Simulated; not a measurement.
# F6Cs3Y, PBE: a self-consistent calculation at fixed positions

Program: an electronic-structure code (development build), plane waves with its own PAW datasets. The cell is a crystal's, with a point defect. It was generated, and needn't be a real material.

## Input

Lengths are in Å, energies in eV and positions fractional. Keys for the starting density, mixing and convergence are left out.

```yaml
crystal:
  lattice:
    - [0.12, 4.666371, 4.573543]
    - [4.721843, 0.034633, 4.65891]
    - [4.662929, 4.692824, 0.093547]
  atoms:
    - { symbol: F, position: [0.7764, 0.228112, 0.219478] }
    - { symbol: F, position: [0.232983, 0.772512, 0.221329] }
    - { symbol: F, position: [0.226083, 0.777014, 0.774832] }
    - { symbol: F, position: [0.768626, 0.224607, 0.783097] }
    - { symbol: F, position: [0.22512, 0.221871, 0.775086] }
    - { symbol: F, position: [0.780089, 0.773239, 0.229766] }
    - { symbol: Cs, position: [0.497454, 0.505338, 0.501306] }
    - { symbol: "Y", position: [0.999402, 0.001364, 0.000252] }
    - { symbol: Cs, position: [0.247308, 0.251826, 0.247749] }
    - { symbol: Cs, position: [0.753754, 0.751149, 0.744759] }
kpoints:
  mp_grid: { grid: [4, 4, 4], shift: [0.5, 0.5, 0.5] }
magnetization:
  spin_polarized: false
scf:
  occupations: { method: fermi_dirac }
  lower_state_search: "off"
hamiltonian:
  pseudopotentials: { kind: paw }
  xc: pbe
basis:
  ecutwfc: 420
```

## Result

- Free energy: -25725.5854 eV per cell, -2572.5585 eV per atom (its zero depends on the PAW datasets)
- Energy extrapolated to zero smearing: -25725.5854 eV per cell
- Valence electrons: 80
- k-points at the start of the run: 32
- Spin: not polarised

Electrons near each atom are the smooth valence density's integral over a sphere (radii in Å: F 0.96, Cs 1.40, Y 1.40). The spheres may overlap, only waves up to 11 Å⁻¹ are summed, and the values aren't ionic charges.

| Atom | Electrons |
|---|---|
| F 1 | 6.75 |
| F 2 | 6.74 |
| F 3 | 6.75 |
| F 4 | 6.75 |
| F 5 | 6.76 |
| F 6 | 6.76 |
| Cs 7 | 6.87 |
| Y 8 | 9.56 |
| Cs 9 | 6.70 |
| Cs 10 | 6.70 |

Long-wave Fourier components of the smooth valence density, as the integral over the cell of the density times exp(-iG·r), in electrons:

| h k l | d, Å | Re | Im |
|---|---|---|---|
| 1 1 1 | 5.431 | 8.70 | 0.03 |
| 0 1 0 | 5.378 | 8.10 | 0.16 |
| 0 0 1 | 5.285 | 8.59 | 0.01 |
| 1 0 0 | 5.245 | 8.05 | -0.13 |
| 1 0 1 | 4.662 | 15.9 | -0.21 |
| 0 1 1 | 4.630 | 15.9 | -0.54 |
| 1 1 0 | 4.567 | 15.9 | -0.24 |
| 1 2 1 | 3.316 | 6.45 | -0.05 |
| 1 1 2 | 3.307 | 6.44 | -0.16 |
| 2 1 1 | 3.265 | 6.02 | 0.36 |
| 1 -1 0 | 3.264 | 5.77 | -0.02 |
| 0 1 -1 | 3.260 | 6.02 | -1.34 |
| 1 0 -1 | 3.190 | 5.57 | 0.32 |
| 1 2 2 | 2.831 | 1.55 | 0.05 |

This state isn't known to be the ground state.
